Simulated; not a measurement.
# Au4Cs2, PBE: a self-consistent calculation at fixed positions

Program: an electronic-structure code (development build), plane waves with its own PAW datasets. The cell is a known structure type with other elements put in, at an estimated volume. It was generated, and needn't be a real material.

## Input

Lengths are in Å, energies in eV and positions fractional. Keys for the starting density, mixing and convergence are left out.

```yaml
crystal:
  lattice:
    - [0.0, 4.256155, 4.256155]
    - [4.256155, 0.0, 4.256155]
    - [4.256155, 4.256155, 0.0]
  atoms:
    - { symbol: Au, position: [0.625, 0.625, 0.625] }
    - { symbol: Au, position: [0.125, 0.625, 0.625] }
    - { symbol: Au, position: [0.625, 0.625, 0.125] }
    - { symbol: Au, position: [0.625, 0.125, 0.625] }
    - { symbol: Cs, position: [0.0, 0.0, 0.0] }
    - { symbol: Cs, position: [0.25, 0.25, 0.25] }
kpoints:
  mp_grid: { grid: [4, 4, 4], shift: [0.0, 0.0, 0.0] }
magnetization:
  spin_polarized: false
scf:
  occupations: { method: methfessel_paxton, width: 0.0366 }
  lower_state_search: "off"
hamiltonian:
  pseudopotentials: { kind: paw }
  xc: pbe
basis:
  ecutwfc: 420
```

## Result

- Free energy: -63939.3510 eV per cell, -10656.5585 eV per atom (its zero depends on the PAW datasets)
- Energy extrapolated to zero smearing: -63939.3506 eV per cell
- Valence electrons: 94
- k-points at the start of the run: 8
- Spin: not polarised

Electrons near each atom are the smooth valence density's integral over a sphere (radii in Å: Au 1.40, Cs 1.40). The spheres may overlap, only waves up to 11 Å⁻¹ are summed, and the values aren't ionic charges.

| Atom | Electrons |
|---|---|
| Au 1 | 17.74 |
| Au 2 | 17.74 |
| Au 3 | 17.74 |
| Au 4 | 17.74 |
| Cs 5 | 6.74 |
| Cs 6 | 6.74 |

Long-wave Fourier components of the smooth valence density, as its integral over the cell times exp(-iG·r), in electrons:

| h k l | d, Å | Re | Im |
|---|---|---|---|
| 0 0 1 | 4.915 | -16.5 | 16.5 |
| 0 1 0 | 4.915 | -16.5 | 16.5 |
| 1 0 0 | 4.915 | -16.5 | 16.5 |
| 1 1 1 | 4.915 | -16.5 | -16.5 |
| 0 1 -1 | 3.010 | 5.92 | 0.00 |
| 1 0 -1 | 3.010 | 5.92 | 0.00 |
| 1 1 2 | 3.010 | 5.92 | 0.00 |
| 1 2 1 | 3.010 | 5.92 | 0.00 |
| 1 -1 0 | 3.010 | 5.92 | 0.00 |
| 2 1 1 | 3.010 | 5.92 | 0.00 |
| 0 1 2 | 2.567 | 16.2 | 16.2 |
| 0 2 1 | 2.567 | 16.2 | 16.2 |
| 1 0 2 | 2.567 | 16.2 | 16.2 |
| 1 1 -1 | 2.567 | 16.2 | -16.2 |

This state isn't known to be the ground state.
